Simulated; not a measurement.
# Au5Eu, PBE: a self-consistent calculation at fixed positions

Program: an electronic-structure code (development build), plane waves with its own PAW datasets. The cell is strained, with displaced atoms. It was generated, and needn't be a real material.

## Input

Lengths are in Å, energies in eV and positions fractional. Keys for the starting density, mixing and convergence are left out.

```yaml
crystal:
  lattice:
    - [5.624548, -0.050197, 0.061395]
    - [-2.855746, 5.026792, -0.112697]
    - [0.050374, -0.077687, 4.738559]
  atoms:
    - { symbol: Au, position: [0.349411, 0.710661, 0.012935] }
    - { symbol: Au, position: [0.687886, 0.321922, 0.989936] }
    - { symbol: Eu, position: [0.008182, 0.003022, 0.980723] }
    - { symbol: Au, position: [0.496569, 0.001664, 0.49104] }
    - { symbol: Au, position: [0.485532, 0.496541, 0.495792] }
    - { symbol: Au, position: [0.007454, 0.50902, 0.50631] }
kpoints:
  mp_grid: { grid: [4, 4, 4], shift: [0.5, 0.0, 0.0] }
magnetization:
  spin_polarized: false
scf:
  occupations: { method: fermi_dirac }
  lower_state_search: "off"
hamiltonian:
  pseudopotentials: { kind: paw }
  xc: pbe
basis:
  ecutwfc: 420
```

## Result

- Free energy: -74508.8327 eV per cell, -12418.1388 eV per atom (its zero depends on the PAW datasets)
- Energy extrapolated to zero smearing: -74508.3380 eV per cell
- Valence electrons: 112
- k-points at the start of the run: 32
- Spin: not polarised

Electrons near each atom are the smooth valence density's integral over a sphere (radii in Å: Au 1.40, Eu 1.40). The spheres may overlap, only waves up to 11 Å⁻¹ are summed, and the values aren't ionic charges.

| Atom | Electrons |
|---|---|
| Au 1 | 17.84 |
| Au 2 | 17.81 |
| Eu 3 | 14.62 |
| Au 4 | 17.86 |
| Au 5 | 17.78 |
| Au 6 | 17.84 |

Long-wave Fourier components of the smooth valence density, as the integral over the cell of the density times exp(-iG·r), in electrons:

| h k l | d, Å | Re | Im |
|---|---|---|---|
| 0 1 0 | 4.999 | -13.3 | 1.23 |
| 1 -1 0 | 4.937 | -23.2 | 0.30 |
| 1 0 0 | 4.866 | -17.6 | -1.38 |
| 0 0 1 | 4.736 | -2.62 | 0.63 |
| 0 1 -1 | 3.495 | 13.2 | 0.09 |
| 1 -1 1 | 3.478 | 8.16 | 0.85 |
| 1 0 1 | 3.398 | 9.39 | 6.18 |
| 1 0 -1 | 3.390 | 12.5 | -0.16 |
| 0 1 1 | 3.384 | 16.4 | 0.66 |
| 1 -1 -1 | 3.360 | 5.06 | -1.73 |
| 1 -2 0 | 2.889 | 18.9 | 1.46 |
| 1 1 0 | 2.846 | 19.4 | -3.16 |
| 2 -1 0 | 2.812 | 19.4 | -4.36 |
| 1 -2 1 | 2.510 | 36.3 | 3.76 |

This state isn't known to be the ground state. Spin polarisation was switched off, and a magnetic state may lie much lower.
